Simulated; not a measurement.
# Na8P8, PBE: a self-consistent calculation at fixed positions

Program: an electronic-structure code (development build), plane waves with its own PAW datasets. The cell is disordered. It was generated, and needn't be a real material.

## Input

Lengths are in Å, energies in eV and positions fractional. Keys for the starting density, mixing and convergence are left out.

```yaml
crystal:
  lattice:
    - [6.595974, -0.331478, 1.454901]
    - [0.771654, 7.487771, 0.405508]
    - [-4.92483, -0.547114, 6.709089]
  atoms:
    - { symbol: Na, position: [0.172549, 0.833507, 0.677232] }
    - { symbol: Na, position: [0.628555, 0.224749, 0.870018] }
    - { symbol: Na, position: [0.018988, 0.220154, 0.519819] }
    - { symbol: Na, position: [0.543271, 0.366034, 0.264015] }
    - { symbol: Na, position: [0.97504, 0.532836, 0.256614] }
    - { symbol: Na, position: [0.537238, 0.820236, 0.085107] }
    - { symbol: Na, position: [0.426394, 0.749295, 0.420729] }
    - { symbol: Na, position: [0.162339, 0.170244, 0.937005] }
    - { symbol: P, position: [0.502863, 0.124653, 0.501681] }
    - { symbol: P, position: [0.932832, 0.508098, 0.897415] }
    - { symbol: P, position: [0.976666, 0.095659, 0.175893] }
    - { symbol: P, position: [0.232653, 0.481625, 0.794725] }
    - { symbol: P, position: [0.546838, 0.599465, 0.760241] }
    - { symbol: P, position: [0.063129, 0.798161, 0.061546] }
    - { symbol: P, position: [0.75649, 0.86168, 0.761152] }
    - { symbol: P, position: [0.846134, 0.5732, 0.552528] }
kpoints:
  mp_grid: { grid: [3, 3, 3], shift: [0.5, 0.5, 0.0] }
magnetization:
  spin_polarized: false
scf:
  occupations: { method: gaussian, width: 0.0873 }
  lower_state_search: "off"
hamiltonian:
  pseudopotentials: { kind: paw }
  xc: pbe
total_charge: -1
basis:
  ecutwfc: 420
```

## Result

- Free energy: -17930.1100 eV per cell, -1120.6319 eV per atom (its zero depends on the PAW datasets)
- Energy extrapolated to zero smearing: -17930.0947 eV per cell
- Valence electrons: 113
- k-points at the start of the run: 14
- Spin: not polarised

Electrons near each atom are the smooth valence density's integral over a sphere (radii in Å: Na 1.40, P 1.39). The spheres may overlap, only waves up to 11 Å⁻¹ are summed, and the values aren't ionic charges.

| Atom | Electrons |
|---|---|
| Na 1 | 8.31 |
| Na 2 | 8.34 |
| Na 3 | 8.32 |
| Na 4 | 8.28 |
| Na 5 | 8.31 |
| Na 6 | 8.21 |
| Na 7 | 8.35 |
| Na 8 | 8.34 |
| P 9 | 4.08 |
| P 10 | 4.37 |
| P 11 | 4.20 |
| P 12 | 4.34 |
| P 13 | 4.39 |
| P 14 | 4.32 |
| P 15 | 4.16 |
| P 16 | 4.25 |

Long-wave Fourier components of the smooth valence density, as its integral over the cell times exp(-iG·r), in electrons:

| h k l | d, Å | Re | Im |
|---|---|---|---|
| 0 0 1 | 7.631 | 2.80 | 4.13 |
| 0 1 0 | 7.509 | -4.27 | 0.68 |
| 1 0 0 | 6.196 | 1.78 | -2.21 |
| 1 0 -1 | 6.149 | -3.94 | -1.33 |
| 0 1 -1 | 5.528 | 3.15 | -10.2 |
| 0 1 1 | 5.192 | 4.53 | 3.16 |
| 1 1 -1 | 4.963 | -0.99 | 3.79 |
| 1 1 0 | 4.857 | 2.13 | -13.3 |
| 1 -1 0 | 4.704 | -7.24 | -0.04 |
| 1 -1 -1 | 4.575 | 3.55 | -5.21 |
| 1 0 1 | 4.082 | 3.13 | 7.14 |
| 1 0 -2 | 4.043 | 3.94 | 4.02 |
| 0 0 2 | 3.815 | -1.04 | 5.39 |
| 0 2 0 | 3.754 | -21.2 | -0.29 |

This state isn't known to be the ground state.
